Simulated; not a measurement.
# ScNb, HSE06: a self-consistent calculation at fixed positions

Program: an electronic-structure code (development build), plane waves with its own PAW datasets. The cell is a known structure type with other elements put in, at an estimated volume. It was generated, and needn't be a real material.

## Input

Lengths are in Å, energies in eV and positions fractional. Keys for the starting density, mixing and convergence are left out.

```yaml
crystal:
  lattice:
    - [3.283809, 0.0, 0.0]
    - [0.0, 3.283809, 0.0]
    - [0.0, 0.0, 3.283809]
  atoms:
    - { symbol: Sc, position: [0.5, 0.5, 0.5] }
    - { symbol: Nb, position: [0.0, 0.0, 0.0] }
kpoints:
  mp_grid: { grid: [4, 4, 4], shift: [0, 0, 0] }
magnetization:
  spin_polarized: false
scf:
  occupations: { method: fermi_dirac, width: 0.0745 }
hamiltonian:
  pseudopotentials: { kind: paw }
  xc: hse06
basis:
  ecutwfc: 420
```

## Result

The hybrid ran on the mesh above. Its free energy and density were then corrected to a 6×6×6 mesh, by adding the change that a PBE run showed between the two meshes.

- Free energy: -6689.0258 eV per cell, -3344.5129 eV per atom (its zero depends on the PAW datasets)
- Valence electrons: 24
- k-points at the start of the run: 10
- Spin: not polarised

Electrons near each atom are the smooth valence density's integral over a sphere (radii in Å: Sc 1.40, Nb 1.40). The spheres may overlap, only waves up to 11 Å⁻¹ are summed, and the values aren't ionic charges.

| Atom | Electrons |
|---|---|
| Sc 1 | 9.95 |
| Nb 2 | 11.49 |

Long-wave Fourier components of the smooth valence density, as its integral over the cell times exp(-iG·r), in electrons:

| h k l | d, Å | Re | Im |
|---|---|---|---|
| 0 0 1 | 3.284 | 0.64 | 0.00 |
| 0 1 0 | 3.284 | 0.64 | 0.00 |
| 1 0 0 | 3.284 | 0.64 | 0.00 |
| 0 1 1 | 2.322 | 9.66 | 0.00 |
| 0 1 -1 | 2.322 | 9.66 | 0.00 |
| 1 0 1 | 2.322 | 9.66 | 0.00 |
| 1 0 -1 | 2.322 | 9.66 | 0.00 |
| 1 1 0 | 2.322 | 9.66 | 0.00 |
| 1 -1 0 | 2.322 | 9.66 | 0.00 |
| 1 1 1 | 1.896 | -0.46 | 0.00 |
| 1 1 -1 | 1.896 | -0.46 | 0.00 |
| 1 -1 1 | 1.896 | -0.46 | 0.00 |
| 1 -1 -1 | 1.896 | -0.46 | 0.00 |
| 0 0 2 | 1.642 | 5.38 | 0.00 |

This state isn't known to be the ground state.
